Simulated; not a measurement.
# K2SiF6, PBEsol: a self-consistent calculation at fixed positions

Program: an electronic-structure code (development build), plane waves with its own PAW datasets. The cell is a slab in vacuum. It was generated, and needn't be a real material.

## Input

Lengths are in Å, energies in eV and positions fractional. Keys for the starting density, mixing and convergence are left out.

```yaml
crystal:
  lattice:
    - [5.68342, 0.0, 0.0]
    - [2.750362, 9.366952, 0.0]
    - [0.0, 0.0, 18.85639733]
  atoms:
    - { symbol: K, position: [0.314078, 0.881936, 0.46982109] }
    - { symbol: K, position: [0.993186, 0.59884, 0.52076357] }
    - { symbol: Si, position: [0.106928, 0.222101, 0.49635813] }
    - { symbol: F, position: [0.859833, 0.845968, 0.4507754] }
    - { symbol: F, position: [0.403923, 0.099951, 0.51172784] }
    - { symbol: F, position: [0.424287, 0.606141, 0.5492246] }
    - { symbol: F, position: [0.87316, 0.343241, 0.47576138] }
    - { symbol: F, position: [0.323048, 0.336385, 0.4608684] }
    - { symbol: F, position: [0.962979, 0.125046, 0.52067238] }
kpoints:
  mp_grid: { grid: [4, 2, 1], shift: [0.0, 0.5, 0.0] }
magnetization:
  spin_polarized: false
scf:
  occupations: { method: fermi_dirac }
  lower_state_search: "off"
hamiltonian:
  pseudopotentials: { kind: paw }
  xc: pbesol
efield:
  axis: 3
  dipole_correction: true
basis:
  ecutwfc: 420
```

## Result

- Free energy: -8459.2555 eV per cell, -939.9173 eV per atom (its zero depends on the PAW datasets)
- Energy extrapolated to zero smearing: -8459.2200 eV per cell
- Valence electrons: 64
- k-points at the start of the run: 4
- Spin: not polarised

Electrons near each atom are the smooth valence density's integral over a sphere (radii in Å: K 1.40, Si 1.40, F 0.96). The spheres may overlap, only waves up to 11 Å⁻¹ are summed, and the values aren't ionic charges.

| Atom | Electrons |
|---|---|
| K 1 | 7.82 |
| K 2 | 7.82 |
| Si 3 | 6.83 |
| F 4 | 6.62 |
| F 5 | 6.67 |
| F 6 | 6.61 |
| F 7 | 6.78 |
| F 8 | 6.59 |
| F 9 | 6.84 |

Long-wave Fourier components of the smooth valence density, as its integral over the cell times exp(-iG·r), in electrons:

| h k l | d, Å | Re | Im |
|---|---|---|---|
| 0 0 1 | 18.856 | -62.0 | -1.95 |
| 0 0 2 | 9.428 | 56.3 | 3.64 |
| 0 1 0 | 9.367 | 1.35 | -3.02 |
| 0 1 1 | 8.389 | -2.08 | 0.95 |
| 0 1 -1 | 8.389 | -0.85 | 5.74 |
| 0 1 2 | 6.645 | 2.97 | 0.11 |
| 0 1 -2 | 6.645 | 0.60 | -8.61 |
| 0 0 3 | 6.285 | -47.8 | -4.85 |
| 1 0 0 | 5.453 | 6.73 | -8.85 |
| 1 1 0 | 5.424 | -2.93 | -3.32 |
| 1 0 1 | 5.239 | -6.05 | 7.20 |
| 1 0 -1 | 5.239 | -7.37 | 10.0 |
| 0 1 3 | 5.219 | -3.91 | -0.05 |
| 0 1 -3 | 5.219 | -0.61 | 11.0 |

This state isn't known to be the ground state.
